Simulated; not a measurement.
# CoV2O6, PBE: a self-consistent calculation at fixed positions

Program: an electronic-structure code (development build), plane waves with its own PAW datasets. The cell is strained, with displaced atoms. It was generated, and needn't be a real material.

## Input

Lengths are in Å, energies in eV and positions fractional. Keys for the starting density, mixing and convergence are left out.

```yaml
crystal:
  lattice:
    - [-0.017648, 3.391621, 0.049321]
    - [4.399169, -1.719094, -0.034919]
    - [2.3225, -0.098891, -6.037968]
  atoms:
    - { symbol: Co, position: [0.006251, 0.987304, 0.993264] }
    - { symbol: V, position: [0.807199, 0.606413, 0.65301] }
    - { symbol: V, position: [0.192941, 0.393285, 0.363969] }
    - { symbol: O, position: [0.6655, 0.296373, 0.903951] }
    - { symbol: O, position: [0.391114, 0.713109, 0.117882] }
    - { symbol: O, position: [0.965367, 0.932231, 0.728996] }
    - { symbol: O, position: [0.029109, 0.06094, 0.267123] }
    - { symbol: O, position: [0.724023, 0.383308, 0.440415] }
    - { symbol: O, position: [0.304312, 0.607882, 0.568602] }
kpoints:
  mp_grid: { grid: [6, 5, 3], shift: [0.5, 0.0, 0.0] }
magnetization:
  spin_polarized: false
scf:
  occupations: { method: fermi_dirac }
  lower_state_search: "off"
hamiltonian:
  pseudopotentials: { kind: paw }
  xc: pbe
basis:
  ecutwfc: 420
```

## Result

- Free energy: -14356.5326 eV per cell, -1595.1703 eV per atom (its zero depends on the PAW datasets)
- Energy extrapolated to zero smearing: -14356.4513 eV per cell
- Valence electrons: 79
- k-points at the start of the run: 45
- Spin: not polarised

Electrons near each atom are the smooth valence density's integral over a sphere (radii in Å: Co 1.39, V 1.40, O 0.95). The spheres may overlap, only waves up to 11 Å⁻¹ are summed, and the values aren't ionic charges.

| Atom | Electrons |
|---|---|
| Co 1 | 17.13 |
| V 2 | 14.86 |
| V 3 | 14.79 |
| O 4 | 5.68 |
| O 5 | 5.70 |
| O 6 | 5.79 |
| O 7 | 5.66 |
| O 8 | 5.94 |
| O 9 | 5.92 |

Long-wave Fourier components of the smooth valence density, as its integral over the cell times exp(-iG·r), in electrons:

| h k l | d, Å | Re | Im |
|---|---|---|---|
| 0 0 1 | 6.031 | -1.23 | 1.02 |
| 0 1 1 | 4.155 | 17.4 | 1.10 |
| 0 1 0 | 4.094 | -2.31 | 1.16 |
| 1 0 0 | 3.133 | 19.4 | 0.91 |
| 1 -1 0 | 3.132 | 17.6 | -0.32 |
| 0 0 2 | 3.015 | 7.86 | 0.65 |
| 0 1 2 | 2.999 | 25.2 | -0.90 |
| 1 -1 -1 | 2.988 | -7.54 | -2.69 |
| 0 1 -1 | 2.931 | 31.7 | 1.53 |
| 1 0 1 | 2.917 | -8.72 | 2.24 |
| 1 0 -1 | 2.662 | 18.7 | -0.46 |
| 1 -1 1 | 2.609 | 21.6 | -1.52 |
| 1 -1 -2 | 2.377 | 1.55 | -0.27 |
| 1 0 2 | 2.305 | 2.78 | 1.94 |

This state isn't known to be the ground state.
